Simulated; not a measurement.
# F2, r2SCAN: a self-consistent calculation at fixed positions

Program: an electronic-structure code (development build), plane waves with its own PAW datasets. The system is an isolated atom, molecule or cluster in a periodic box.

## Input

Lengths are in Å, energies in eV and positions fractional. Keys for the starting density, mixing and convergence are left out.

```yaml
crystal:
  lattice:
    - [8.61599, 0.0, 0.0]
    - [0.0, 12.82928, 0.0]
    - [0.0, 0.0, 8.950547]
  atoms:
    - { symbol: F, position: [0.273627, 0.074217, 0.747735] }
    - { symbol: F, position: [0.258683, 0.149691, 0.73422] }
kpoints:
  mp_grid: { grid: [1, 1, 1], shift: [0.0, 0.0, 0.0] }
magnetization:
  spin_polarized: false
scf:
  occupations: { method: fermi_dirac }
  lower_state_search: "off"
hamiltonian:
  pseudopotentials: { kind: paw }
  xc: r2scan
basis:
  ecutwfc: 500
```

## Result

- Free energy: -1605.3399 eV per cell, -802.6699 eV per atom (its zero depends on the PAW datasets)
- Energy extrapolated to zero smearing: -1605.3399 eV per cell
- Valence electrons: 14
- k-points at the start of the run: 1
- Spin: not polarised

Electrons near each atom are the smooth valence density's integral over a sphere (radii in Å: F 0.96). The spheres may overlap, only waves up to 11 Å⁻¹ are summed, and the values aren't ionic charges.

| Atom | Electrons |
|---|---|
| F 1 | 8.44 |
| F 2 | 8.44 |

Long-wave Fourier components of the smooth valence density, as its integral over the cell times exp(-iG·r), in electrons:

| h k l | d, Å | Re | Im |
|---|---|---|---|
| 0 1 0 | 12.829 | 10.2 | -8.65 |
| 0 0 1 | 8.950 | -0.77 | 13.5 |
| 1 0 0 | 8.616 | -1.37 | -13.4 |
| 0 1 1 | 7.341 | 7.87 | 10.4 |
| 0 1 -1 | 7.341 | -8.81 | -9.27 |
| 1 1 0 | 7.153 | -9.41 | -9.04 |
| 1 -1 0 | 7.153 | 7.21 | -10.5 |
| 0 2 0 | 6.415 | 1.89 | -11.4 |
| 1 0 1 | 6.207 | 13.0 | -0.58 |
| 1 0 -1 | 6.207 | -12.9 | 2.06 |
| 1 1 1 | 5.588 | 9.33 | -8.66 |
| 1 1 -1 | 5.588 | -8.15 | 9.50 |
| 1 -1 1 | 5.588 | 9.62 | 7.44 |
| 1 -1 -1 | 5.588 | -10.7 | -6.47 |

This state isn't known to be the ground state.
